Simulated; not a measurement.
# Ru3Zr3Sb3, r2SCAN: a self-consistent calculation at fixed positions

Program: an electronic-structure code (development build), plane waves with its own PAW datasets. The cell is a known structure type with other elements put in, then strained and with its atoms displaced. It was generated, and needn't be a real material.

## Input

Lengths are in Å, energies in eV and positions fractional. Keys for the starting density, mixing and convergence are left out.

```yaml
crystal:
  lattice:
    - [3.538452, 6.02612, -0.200473]
    - [-3.719496, 6.130645, -0.084995]
    - [-0.063437, -0.09054, 4.141057]
  atoms:
    - { symbol: Ru, position: [0.252037, 0.726526, 0.920688] }
    - { symbol: Ru, position: [0.729133, 0.993492, 0.968197] }
    - { symbol: Ru, position: [0.993549, 0.257886, 0.94669] }
    - { symbol: Zr, position: [0.603234, 0.415158, 0.525167] }
    - { symbol: Zr, position: [0.425734, 0.01348, 0.469675] }
    - { symbol: Zr, position: [0.032046, 0.528336, 0.531011] }
    - { symbol: Sb, position: [0.002361, 0.996378, 0.492146] }
    - { symbol: Sb, position: [0.326668, 0.374577, 0.074829] }
    - { symbol: Sb, position: [0.683361, 0.647035, 0.964359] }
kpoints:
  mp_grid: { grid: [3, 3, 4], shift: [0.5, 0.0, 0.5] }
magnetization:
  spin_polarized: false
scf:
  occupations: { method: fermi_dirac }
  lower_state_search: "off"
hamiltonian:
  pseudopotentials: { kind: paw }
  xc: r2scan
basis:
  ecutwfc: 500
```

## Result

- Free energy: -49757.5040 eV per cell, -5528.6116 eV per atom (its zero depends on the PAW datasets)
- Energy extrapolated to zero smearing: -49757.4075 eV per cell
- Valence electrons: 129
- k-points at the start of the run: 18
- Spin: not polarised

Electrons near each atom are the smooth valence density's integral over a sphere (radii in Å: Ru 1.40, Zr 1.40, Sb 1.40). The spheres may overlap, only waves up to 11 Å⁻¹ are summed, and the values aren't ionic charges.

| Atom | Electrons |
|---|---|
| Ru 1 | 15.25 |
| Ru 2 | 15.06 |
| Ru 3 | 15.21 |
| Zr 4 | 10.06 |
| Zr 5 | 9.85 |
| Zr 6 | 10.07 |
| Sb 7 | 13.32 |
| Sb 8 | 13.62 |
| Sb 9 | 13.49 |

Long-wave Fourier components of the smooth valence density, as its integral over the cell times exp(-iG·r), in electrons:

| h k l | d, Å | Re | Im |
|---|---|---|---|
| 0 1 0 | 6.312 | -1.12 | -2.25 |
| 1 0 0 | 6.145 | 6.75 | 0.17 |
| 1 1 0 | 6.072 | 5.70 | 1.67 |
| 0 0 1 | 4.136 | 20.2 | 10.6 |
| 1 -1 0 | 3.626 | 6.16 | 14.6 |
| 1 2 0 | 3.581 | 5.22 | 10.9 |
| 1 0 -1 | 3.515 | -0.31 | -2.69 |
| 1 1 -1 | 3.494 | -10.2 | -3.43 |
| 2 1 0 | 3.490 | 14.7 | -14.2 |
| 0 1 1 | 3.466 | -13.8 | 2.67 |
| 0 1 -1 | 3.453 | -1.02 | 4.73 |
| 1 0 1 | 3.354 | -8.31 | 8.22 |
| 1 1 1 | 3.347 | 2.06 | 7.59 |
| 0 2 0 | 3.156 | 11.9 | 1.86 |

This state isn't known to be the ground state.
